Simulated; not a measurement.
# Br2Mo6Se6, a composed functional +U: a self-consistent calculation at fixed positions

Program: an electronic-structure code (development build), plane waves with its own PAW datasets. The cell is a known structure type with other elements put in, at an estimated volume. It was generated, and needn't be a real material.

## Input

Lengths are in Å, energies in eV and positions fractional. Keys for the starting density, mixing and convergence are left out.

```yaml
crystal:
  lattice:
    - [6.678445, 0.0, 0.0]
    - [-0.515852, 6.658491, 0.0]
    - [-0.515852, -0.557362, 6.635127]
  atoms:
    - { symbol: Br, position: [0.18894, 0.18894, 0.18894] }
    - { symbol: Br, position: [0.81106, 0.81106, 0.81106] }
    - { symbol: Mo, position: [0.22024, 0.40792, 0.54803] }
    - { symbol: Mo, position: [0.54803, 0.22024, 0.40792] }
    - { symbol: Mo, position: [0.40792, 0.54803, 0.22024] }
    - { symbol: Mo, position: [0.77976, 0.59208, 0.45197] }
    - { symbol: Mo, position: [0.45197, 0.77976, 0.59208] }
    - { symbol: Mo, position: [0.59208, 0.45197, 0.77976] }
    - { symbol: Se, position: [0.37551, 0.13347, 0.7199] }
    - { symbol: Se, position: [0.7199, 0.37551, 0.13347] }
    - { symbol: Se, position: [0.13347, 0.7199, 0.37551] }
    - { symbol: Se, position: [0.62449, 0.86653, 0.2801] }
    - { symbol: Se, position: [0.2801, 0.62449, 0.86653] }
    - { symbol: Se, position: [0.86653, 0.2801, 0.62449] }
kpoints:
  mp_grid: { grid: [3, 3, 3], shift: [0.5, 0.5, 0.5] }
magnetization:
  spin_polarized: false
scf:
  occupations: { method: fermi_dirac, width: 0.1019 }
  lower_state_search: "off"
hamiltonian:
  pseudopotentials: { kind: paw }
  xc: { exchange: r2scan, correlation: pbe }
  hubbard:
    projectors: all-electron-ortho-atomic
    sites: [{ species: Mo, l: d, u_eff: 0.89 }]
total_charge: -1
basis:
  ecutwfc: 500
```

## Result

- Free energy: -68243.5250 eV per cell, -4874.5375 eV per atom (its zero depends on the PAW datasets)
- Energy extrapolated to zero smearing: -68243.4488 eV per cell
- Valence electrons: 195
- k-points at the start of the run: 6
- Spin: not polarised

Electrons near each atom are the smooth valence density's integral over a sphere (radii in Å: Br 1.40, Mo 1.40, Se 1.40). The spheres may overlap, only waves up to 11 Å⁻¹ are summed, and the values aren't ionic charges.

| Atom | Electrons |
|---|---|
| Br 1 | 6.21 |
| Br 2 | 6.21 |
| Mo 3 | 12.93 |
| Mo 4 | 12.93 |
| Mo 5 | 12.93 |
| Mo 6 | 12.93 |
| Mo 7 | 12.93 |
| Mo 8 | 12.93 |
| Se 9 | 15.44 |
| Se 10 | 15.44 |
| Se 11 | 15.44 |
| Se 12 | 15.44 |
| Se 13 | 15.44 |
| Se 14 | 15.44 |

Eigenvalues of the Hubbard occupation matrices (for one spin):

- Mo 3 4d: 0.38 0.46 0.57 0.62 0.64
- Mo 4 4d: 0.38 0.46 0.57 0.62 0.64
- Mo 5 4d: 0.38 0.46 0.57 0.62 0.64
- Mo 6 4d: 0.38 0.46 0.57 0.62 0.64
- Mo 7 4d: 0.38 0.46 0.57 0.62 0.64
- Mo 8 4d: 0.38 0.46 0.57 0.62 0.64

Long-wave Fourier components of the smooth valence density, as its integral over the cell times exp(-iG·r), in electrons:

| h k l | d, Å | Re | Im |
|---|---|---|---|
| 0 0 1 | 6.635 | -41.6 | 0.00 |
| 1 0 0 | 6.635 | -41.6 | 0.00 |
| 0 1 0 | 6.635 | -41.6 | 0.00 |
| 1 0 -1 | 4.901 | -15.1 | 0.00 |
| 1 -1 0 | 4.901 | -15.1 | 0.00 |
| 0 1 -1 | 4.901 | -15.1 | 0.00 |
| 0 1 1 | 4.507 | 13.0 | 0.00 |
| 1 0 1 | 4.507 | 13.0 | 0.00 |
| 1 1 0 | 4.507 | 13.0 | 0.00 |
| 1 -1 -1 | 3.942 | 11.4 | 0.00 |
| 1 1 -1 | 3.942 | 11.4 | 0.00 |
| 1 -1 1 | 3.942 | 11.4 | 0.00 |
| 1 1 1 | 3.546 | 26.5 | 0.00 |
| 0 0 2 | 3.318 | -23.6 | 0.00 |

This state isn't known to be the ground state.
